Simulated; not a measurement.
# C2Hf2, PBE: a self-consistent calculation at fixed positions

Program: an electronic-structure code (development build), plane waves with its own PAW datasets. The cell is strained, with displaced atoms. It was generated, and needn't be a real material.

## Input

Lengths are in Å, energies in eV and positions fractional. Keys for the starting density, mixing and convergence are left out.

```yaml
crystal:
  lattice:
    - [-4.58981, 2.393889, 2.377761]
    - [2.261691, 0.026141, 2.285191]
    - [2.275922, 2.344015, 0.011909]
  atoms:
    - { symbol: C, position: [0.980899, 0.033394, 0.917348] }
    - { symbol: C, position: [0.436308, 0.457497, 0.43843] }
    - { symbol: Hf, position: [0.243727, 0.794326, 0.727348] }
    - { symbol: Hf, position: [0.781246, 0.335974, 0.262551] }
kpoints:
  mp_grid: { grid: [4, 7, 6], shift: [0.0, 0.0, 0.0] }
magnetization:
  spin_polarized: false
scf:
  occupations: { method: fermi_dirac }
  lower_state_search: "off"
hamiltonian:
  pseudopotentials: { kind: paw }
  xc: pbe
basis:
  ecutwfc: 420
```

## Result

- Free energy: -31946.2835 eV per cell, -7986.5709 eV per atom (its zero depends on the PAW datasets)
- Energy extrapolated to zero smearing: -31946.2827 eV per cell
- Valence electrons: 60
- k-points at the start of the run: 86
- Spin: not polarised

Electrons near each atom are the smooth valence density's integral over a sphere (radii in Å: C 1.06, Hf 1.40). The spheres may overlap, only waves up to 11 Å⁻¹ are summed, and the values aren't ionic charges.

| Atom | Electrons |
|---|---|
| C 1 | 4.14 |
| C 2 | 3.98 |
| Hf 3 | 24.65 |
| Hf 4 | 24.45 |

Long-wave Fourier components of the smooth valence density, as its integral over the cell times exp(-iG·r), in electrons:

| h k l | d, Å | Re | Im |
|---|---|---|---|
| 1 0 0 | 5.428 | 5.52 | -1.39 |
| 0 0 1 | 2.800 | -3.78 | 0.22 |
| 1 -1 -1 | 2.751 | 3.93 | 1.35 |
| 0 1 0 | 2.749 | -3.85 | 0.65 |
| 2 0 0 | 2.714 | -27.5 | 7.10 |
| 0 1 1 | 2.673 | -25.2 | 13.6 |
| 1 0 -1 | 2.656 | -27.7 | 2.70 |
| 1 -1 0 | 2.634 | -25.9 | -9.35 |
| 1 0 1 | 2.349 | 30.6 | 1.10 |
| 1 1 0 | 2.304 | 27.2 | -11.8 |
| 2 -1 -1 | 2.282 | 30.7 | 6.24 |
| 1 1 1 | 2.153 | -7.70 | 3.45 |
| 2 0 -1 | 2.114 | -3.08 | -0.36 |
| 2 -1 0 | 2.113 | -2.56 | -0.73 |

This state isn't known to be the ground state.
